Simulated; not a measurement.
# Pb2Mg4, a composed functional: a self-consistent calculation at fixed positions

Program: an electronic-structure code (development build), plane waves with its own PAW datasets. The cell is a slab in vacuum. It was generated, and needn't be a real material.

## Input

Lengths are in Å, energies in eV and positions fractional. Keys for the starting density, mixing and convergence are left out.

```yaml
crystal:
  lattice:
    - [4.866772, 0.0, 0.0]
    - [2.548036, 4.282139, 0.0]
    - [0.0, 0.0, 22.97761771]
  atoms:
    - { symbol: Pb, position: [0.188934, 0.194543, 0.39625098] }
    - { symbol: Pb, position: [0.429727, 0.546162, 0.57630082] }
    - { symbol: Mg, position: [0.513522, 0.538911, 0.45409141] }
    - { symbol: Mg, position: [0.736784, 0.997478, 0.63007479] }
    - { symbol: Mg, position: [0.834021, 0.866923, 0.36992521] }
    - { symbol: Mg, position: [0.054917, 0.247506, 0.54417737] }
kpoints:
  mp_grid: { grid: [4, 4, 1], shift: [0.5, 0.5, 0.0] }
magnetization:
  spin_polarized: false
scf:
  occupations: { method: fermi_dirac }
  lower_state_search: "off"
hamiltonian:
  pseudopotentials: { kind: paw }
  xc: { exchange: { pbe: 0.57, b88: 0.43 }, correlation: vwn5 }
efield:
  axis: 3
  dipole_correction: true
  amplitude: 0.208
basis:
  ecutwfc: 420
```

## Result

- Free energy: -31794.6265 eV per cell, -5299.1044 eV per atom (its zero depends on the PAW datasets)
- Energy extrapolated to zero smearing: -31794.6079 eV per cell
- Valence electrons: 68
- k-points at the start of the run: 8
- Spin: not polarised

Electrons near each atom are the smooth valence density's integral over a sphere (radii in Å: Pb 1.40, Mg 1.40). The spheres may overlap, only waves up to 11 Å⁻¹ are summed, and the values aren't ionic charges.

| Atom | Electrons |
|---|---|
| Pb 1 | 12.20 |
| Pb 2 | 12.29 |
| Mg 3 | 8.82 |
| Mg 4 | 8.80 |
| Mg 5 | 8.83 |
| Mg 6 | 8.87 |

Long-wave Fourier components of the smooth valence density, as the integral over the cell of the density times exp(-iG·r), in electrons:

| h k l | d, Å | Re | Im |
|---|---|---|---|
| 0 0 1 | 22.978 | -55.9 | -2.17 |
| 0 0 2 | 11.489 | 26.3 | 2.14 |
| 0 0 3 | 7.659 | 5.09 | 0.67 |
| 0 0 4 | 5.744 | -24.0 | -4.92 |
| 0 0 5 | 4.596 | 25.5 | 8.31 |
| 0 1 0 | 4.282 | -0.64 | -6.76 |
| 1 1 0 | 4.280 | 4.34 | 0.07 |
| 0 1 1 | 4.210 | 3.97 | 4.32 |
| 0 1 -1 | 4.210 | 4.13 | 9.13 |
| 1 1 1 | 4.207 | -9.14 | 10.6 |
| 1 1 -1 | 4.207 | -1.83 | -4.28 |
| 1 0 0 | 4.182 | -2.41 | -0.76 |
| 1 0 1 | 4.115 | -0.33 | -2.61 |
| 1 0 -1 | 4.115 | 6.55 | 8.32 |

This state isn't known to be the ground state.
